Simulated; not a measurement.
# Ti2Ge2Gd2, PBE0: a self-consistent calculation at fixed positions

Program: an electronic-structure code (development build), plane waves with its own PAW datasets. The cell is strained, with displaced atoms. It was generated, and needn't be a real material.

## Input

Lengths are in Å, energies in eV and positions fractional. Keys for the starting density, mixing and convergence are left out.

```yaml
crystal:
  lattice:
    - [4.084554, 0.028938, -0.024499]
    - [0.028938, 4.041441, -0.037892]
    - [-0.046512, -0.071938, 7.593086]
  atoms:
    - { symbol: Ti, position: [0.749276, 0.249092, 0.001692], spin: 1.0 }
    - { symbol: Ti, position: [0.240193, 0.766236, 0.000615], spin: -1.0 }
    - { symbol: Ge, position: [0.244761, 0.257792, 0.233126], spin: 0.0 }
    - { symbol: Ge, position: [0.751051, 0.759739, 0.7591], spin: 0.0 }
    - { symbol: Gd, position: [0.240844, 0.249955, 0.652627], spin: 7.0 }
    - { symbol: Gd, position: [0.744086, 0.7431, 0.345452], spin: -7.0 }
kpoints:
  mp_grid: { grid: [3, 3, 1], shift: [0, 0, 0] }
magnetization:
  spin_polarized: true
scf:
  occupations: { method: fermi_dirac }
hamiltonian:
  pseudopotentials: { kind: paw }
  xc: pbe0
basis:
  ecutwfc: 420
```

## Result

The hybrid ran on the mesh above. Its free energy and density were then corrected to a 5×5×3 mesh, by adding the change that a PBE run showed between the two meshes.

- Free energy: -32261.4055 eV per cell, -5376.9009 eV per atom (its zero depends on the PAW datasets)
- Valence electrons: 88
- k-points at the start of the run: 5
- Spin: collinear
- Total spin moment of the cell: about -13.6 μB

Electrons near each atom are the smooth valence density's integral over a sphere (radii in Å: Ti 1.40, Ge 1.40, Gd 1.40). The spheres may overlap, only waves up to 11 Å⁻¹ are summed, and the values aren't ionic charges. The spin moments are the program's own, from other spheres that don't overlap.

| Atom | Electrons | Spin moment, μB |
|---|---|---|
| Ti 1 | 10.86 | 0.81 |
| Ti 2 | 10.87 | 0.79 |
| Ge 3 | 13.23 | 0.03 |
| Ge 4 | 13.20 | 0.03 |
| Gd 5 | 15.70 | -7.19 |
| Gd 6 | 15.70 | -7.18 |

Long-wave Fourier components of the smooth valence density, as its integral over the cell times exp(-iG·r), in electrons:

| h k l | d, Å | Re | Im |
|---|---|---|---|
| 0 0 1 | 7.592 | 5.64 | -0.21 |
| 1 0 0 | 4.084 | 1.23 | 0.04 |
| 0 1 0 | 4.041 | 0.54 | -0.06 |
| 0 0 2 | 3.796 | -13.4 | -1.43 |
| 1 0 -1 | 3.615 | 2.01 | -1.05 |
| 0 1 -1 | 3.595 | 2.91 | -2.05 |
| 1 0 1 | 3.579 | -1.30 | 0.26 |
| 0 1 1 | 3.539 | -0.62 | 1.16 |
| 1 1 0 | 2.893 | -25.1 | -0.79 |
| 1 -1 0 | 2.852 | 25.0 | 0.68 |
| 1 0 -2 | 2.797 | 21.0 | 0.56 |
| 0 1 -2 | 2.793 | 21.9 | -0.14 |
| 1 0 2 | 2.764 | -20.8 | -1.26 |
| 0 1 2 | 2.741 | -20.0 | -0.62 |

This state isn't known to be the ground state.
